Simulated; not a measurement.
# O2HgCs2, PBE0: a self-consistent calculation at fixed positions

Program: an electronic-structure code (development build), plane waves with its own PAW datasets. The cell is strained, with displaced atoms. It was generated, and needn't be a real material.

## Input

Lengths are in Å, energies in eV and positions fractional. Keys for the starting density, mixing and convergence are left out.

```yaml
crystal:
  lattice:
    - [-0.020405, 4.196771, -0.006281]
    - [4.163146, -0.020405, 0.109851]
    - [1.888159, 2.098659, -6.933789]
  atoms:
    - { symbol: O, position: [0.167661, 0.152775, 0.716349] }
    - { symbol: O, position: [0.863822, 0.84687, 0.283899] }
    - { symbol: Hg, position: [0.987151, 0.999106, 0.002585] }
    - { symbol: Cs, position: [0.343613, 0.309927, 0.315676] }
    - { symbol: Cs, position: [0.661159, 0.659522, 0.694403] }
kpoints:
  mp_grid: { grid: [3, 3, 2], shift: [0, 0, 0] }
magnetization:
  spin_polarized: false
scf:
  occupations: { method: cold, width: 0.0273 }
hamiltonian:
  pseudopotentials: { kind: paw }
  xc: pbe0
basis:
  ecutwfc: 420
```

## Result

The hybrid ran on the mesh above. Its free energy and density were then corrected to a 5×5×3 mesh, by adding the change that a PBE run showed between the two meshes.

- Free energy: -26297.1967 eV per cell, -5259.4393 eV per atom (its zero depends on the PAW datasets)
- Valence electrons: 50
- k-points at the start of the run: 10
- Spin: not polarised

Electrons near each atom are the smooth valence density's integral over a sphere (radii in Å: O 0.95, Hg 1.40, Cs 1.40). The spheres may overlap, only waves up to 11 Å⁻¹ are summed, and the values aren't ionic charges.

| Atom | Electrons |
|---|---|
| O 1 | 5.62 |
| O 2 | 5.63 |
| Hg 3 | 18.87 |
| Cs 4 | 6.74 |
| Cs 5 | 6.74 |

Long-wave Fourier components of the smooth valence density, as the integral over the cell of the density times exp(-iG·r), in electrons:

| h k l | d, Å | Re | Im |
|---|---|---|---|
| 0 0 1 | 6.978 | 10.2 | -0.12 |
| 0 1 0 | 4.044 | 16.9 | -0.33 |
| 1 0 1 | 4.022 | 16.7 | 0.53 |
| 1 0 0 | 4.016 | 16.0 | 0.69 |
| 0 1 1 | 3.929 | 16.0 | -0.54 |
| 0 0 2 | 3.489 | -1.17 | -0.07 |
| 0 1 -1 | 3.185 | 10.9 | 1.10 |
| 1 0 2 | 3.120 | 11.1 | 0.94 |
| 1 0 -1 | 3.112 | 10.5 | 2.19 |
| 0 1 2 | 3.023 | 10.4 | -0.16 |
| 1 -1 0 | 2.968 | 27.1 | -0.61 |
| 1 1 1 | 2.940 | 26.7 | 0.27 |
| 1 -1 1 | 2.771 | 7.47 | 1.20 |
| 1 1 0 | 2.744 | 6.17 | 1.08 |

This state isn't known to be the ground state.
